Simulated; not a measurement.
# O4Cl2Be2Bi2, a composed functional: a self-consistent calculation at fixed positions

Program: an electronic-structure code (development build), plane waves with its own PAW datasets. The cell is a known structure type with other elements put in, at an estimated volume. It was generated, and needn't be a real material.

## Input

Lengths are in Å, energies in eV and positions fractional. Keys for the starting density, mixing and convergence are left out.

```yaml
crystal:
  lattice:
    - [7.172248, 0.0, 0.0]
    - [0.0, 3.912986, 0.0]
    - [-1.144735, 0.0, 5.611988]
  atoms:
    - { symbol: O, position: [0.864, 0.25, 0.513] }
    - { symbol: O, position: [0.136, 0.75, 0.487] }
    - { symbol: O, position: [0.4, 0.25, 0.555] }
    - { symbol: O, position: [0.6, 0.75, 0.445] }
    - { symbol: Cl, position: [0.8182, 0.75, 0.036] }
    - { symbol: Cl, position: [0.1818, 0.25, 0.964] }
    - { symbol: Be, position: [0.9092, 0.75, 0.6637] }
    - { symbol: Be, position: [0.0908, 0.25, 0.3363] }
    - { symbol: Bi, position: [0.5954, 0.25, 0.3101] }
    - { symbol: Bi, position: [0.4046, 0.75, 0.6899] }
kpoints:
  mp_grid: { grid: [2, 3, 2], shift: [0, 0, 0] }
magnetization:
  spin_polarized: false
scf:
  occupations: { method: gaussian, width: 0.2629 }
hamiltonian:
  pseudopotentials: { kind: paw }
  xc: { preset: r2scan0, exx: 0.101 }
basis:
  ecutwfc: 500
```

## Result

The hybrid ran on the mesh above. Its free energy and density were then corrected to a 3×5×3 mesh, by adding the change that an r2SCAN run showed between the two meshes.

- Free energy: -29448.7994 eV per cell, -2944.8799 eV per atom (its zero depends on the PAW datasets)
- Valence electrons: 72
- k-points at the start of the run: 8
- Spin: not polarised

Electrons near each atom are the smooth valence density's integral over a sphere (radii in Å: O 0.95, Cl 1.28, Be 1.31, Bi 1.40). The spheres may overlap, only waves up to 11 Å⁻¹ are summed, and the values aren't ionic charges.

| Atom | Electrons |
|---|---|
| O 1 | 5.70 |
| O 2 | 5.70 |
| O 3 | 5.85 |
| O 4 | 5.85 |
| Cl 5 | 6.24 |
| Cl 6 | 6.24 |
| Be 7 | 1.23 |
| Be 8 | 1.23 |
| Bi 9 | 13.05 |
| Bi 10 | 13.05 |

Long-wave Fourier components of the smooth valence density, as its integral over the cell times exp(-iG·r), in electrons:

| h k l | d, Å | Re | Im |
|---|---|---|---|
| 1 0 0 | 7.027 | -15.5 | 0.00 |
| 0 0 1 | 5.612 | -20.4 | 0.00 |
| 1 0 -1 | 4.887 | -3.15 | 0.00 |
| 1 0 1 | 4.012 | 23.5 | 0.00 |
| 2 0 0 | 3.514 | 3.23 | 0.00 |
| 1 1 0 | 3.419 | 3.54 | 0.00 |
| 1 -1 0 | 3.419 | -3.54 | 0.00 |
| 2 0 -1 | 3.288 | 9.12 | 0.00 |
| 0 1 1 | 3.210 | -10.7 | 0.00 |
| 0 1 -1 | 3.210 | 10.7 | 0.00 |
| 1 1 -1 | 3.055 | -21.9 | 0.00 |
| 1 -1 -1 | 3.055 | 21.9 | 0.00 |
| 1 0 -2 | 2.806 | 16.4 | 0.00 |
| 0 0 2 | 2.806 | 10.1 | 0.00 |

This state isn't known to be the ground state.
